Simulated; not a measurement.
# C2Al4Li4, PBE: a self-consistent calculation at fixed positions

Program: an electronic-structure code (development build), plane waves with its own PAW datasets. The cell is a known structure type with other elements put in, at an estimated volume. It was generated, and needn't be a real material.

## Input

Lengths are in Å, energies in eV and positions fractional. Keys for the starting density, mixing and convergence are left out.

```yaml
crystal:
  lattice:
    - [4.598983, 0.0, 0.0]
    - [0.0, 4.598983, 0.0]
    - [0.0, 0.0, 7.895352]
  atoms:
    - { symbol: C, position: [0.0, 0.5, 0.2184] }
    - { symbol: C, position: [0.5, 0.0, 0.7816] }
    - { symbol: Al, position: [0.2424, 0.5, 0.0501] }
    - { symbol: Al, position: [0.5, 0.7576, 0.9499] }
    - { symbol: Al, position: [0.7576, 0.5, 0.0501] }
    - { symbol: Al, position: [0.5, 0.2424, 0.9499] }
    - { symbol: Li, position: [0.0, 0.0, 0.5] }
    - { symbol: Li, position: [0.5, 0.5, 0.5] }
    - { symbol: Li, position: [0.5, 0.0, 0.2113] }
    - { symbol: Li, position: [0.0, 0.5, 0.7887] }
kpoints:
  mp_grid: { grid: [4, 4, 3], shift: [0.5, 0.5, 0.5] }
magnetization:
  spin_polarized: false
scf:
  occupations: { method: fermi_dirac }
  lower_state_search: "off"
hamiltonian:
  pseudopotentials: { kind: paw }
  xc: pbe
basis:
  ecutwfc: 420
```

## Result

- Free energy: -3447.2616 eV per cell, -344.7262 eV per atom (its zero depends on the PAW datasets)
- Energy extrapolated to zero smearing: -3447.2138 eV per cell
- Valence electrons: 32
- k-points at the start of the run: 6
- Spin: not polarised

Electrons near each atom are the smooth valence density's integral over a sphere (radii in Å: C 1.06, Al 1.40, Li 1.40). The spheres may overlap, only waves up to 11 Å⁻¹ are summed, and the values aren't ionic charges.

| Atom | Electrons |
|---|---|
| C 1 | 3.78 |
| C 2 | 3.78 |
| Al 3 | 3.94 |
| Al 4 | 3.94 |
| Al 5 | 3.94 |
| Al 6 | 3.94 |
| Li 7 | 2.27 |
| Li 8 | 2.27 |
| Li 9 | 2.82 |
| Li 10 | 2.82 |

Long-wave Fourier components of the smooth valence density, as its integral over the cell times exp(-iG·r), in electrons:

| h k l | d, Å | Re | Im |
|---|---|---|---|
| 0 0 1 | 7.895 | 6.82 | 0.00 |
| 0 1 0 | 4.599 | -3.06 | 0.00 |
| 1 0 0 | 4.599 | -3.06 | 0.00 |
| 0 1 1 | 3.974 | -2.36 | 2.85 |
| 0 1 -1 | 3.974 | -2.36 | -2.85 |
| 1 0 1 | 3.974 | -2.36 | -2.85 |
| 1 0 -1 | 3.974 | -2.36 | 2.85 |
| 0 0 2 | 3.948 | -1.37 | 0.00 |
| 1 1 0 | 3.252 | -5.41 | 0.00 |
| 1 -1 0 | 3.252 | -5.41 | 0.00 |
| 1 1 1 | 3.007 | -5.42 | 0.00 |
| 1 1 -1 | 3.007 | -5.42 | 0.00 |
| 1 -1 1 | 3.007 | -5.42 | 0.00 |
| 1 -1 -1 | 3.007 | -5.42 | 0.00 |

This state isn't known to be the ground state.
